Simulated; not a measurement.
# Lu2, a composed functional: a self-consistent calculation at fixed positions

Program: an electronic-structure code (development build), plane waves with its own PAW datasets. The cell is a known structure type with other elements put in, at an estimated volume. It was generated, and needn't be a real material.

## Input

Lengths are in Å, energies in eV and positions fractional. Keys for the starting density, mixing and convergence are left out.

```yaml
crystal:
  lattice:
    - [3.365223, 0.0, 0.0]
    - [-1.682611, 2.914372, 0.0]
    - [0.0, 0.0, 5.27792]
  atoms:
    - { symbol: Lu, position: [0.33333, 0.66667, 0.25] }
    - { symbol: Lu, position: [0.66666, 0.33333, 0.75] }
kpoints:
  mp_grid: { grid: [6, 6, 4], shift: [0.0, 0.0, 0.5] }
magnetization:
  spin_polarized: false
scf:
  occupations: { method: gaussian, width: 0.0212 }
  lower_state_search: "off"
hamiltonian:
  pseudopotentials: { kind: paw }
  xc:
    exchange: { pbe: { weight: 1.0, kappa: 0.54, mu: 0.1515 } }
    correlation: pbe
basis:
  ecutwfc: 420
```

## Result

- Free energy: -29264.2135 eV per cell, -14632.1067 eV per atom (its zero depends on the PAW datasets)
- Energy extrapolated to zero smearing: -29264.2131 eV per cell
- Valence electrons: 50
- k-points at the start of the run: 14
- Spin: not polarised

Electrons near each atom are the smooth valence density's integral over a sphere (radii in Å: Lu 1.40). The spheres may overlap, only waves up to 11 Å⁻¹ are summed, and the values aren't ionic charges.

| Atom | Electrons |
|---|---|
| Lu 1 | 22.98 |
| Lu 2 | 22.98 |

Long-wave Fourier components of the smooth valence density, as its integral over the cell times exp(-iG·r), in electrons:

| h k l | d, Å | Re | Im |
|---|---|---|---|
| 1 0 0 | 2.914 | -16.9 | 0.00 |
| 1 -1 0 | 2.914 | -16.9 | 0.00 |
| 0 1 0 | 2.914 | -16.9 | 0.00 |
| 0 0 2 | 2.639 | -31.6 | 0.00 |
| 1 0 1 | 2.551 | -26.7 | 0.00 |
| 1 0 -1 | 2.551 | 26.7 | 0.00 |
| 1 -1 1 | 2.551 | 26.7 | 0.00 |
| 1 -1 -1 | 2.551 | -26.7 | 0.00 |
| 0 1 1 | 2.551 | 26.7 | 0.00 |
| 0 1 -1 | 2.551 | -26.7 | 0.00 |
| 1 0 2 | 1.956 | 12.3 | 0.00 |
| 1 0 -2 | 1.956 | 12.3 | 0.00 |
| 1 -1 2 | 1.956 | 12.3 | 0.00 |
| 1 -1 -2 | 1.956 | 12.3 | 0.00 |

This state isn't known to be the ground state.
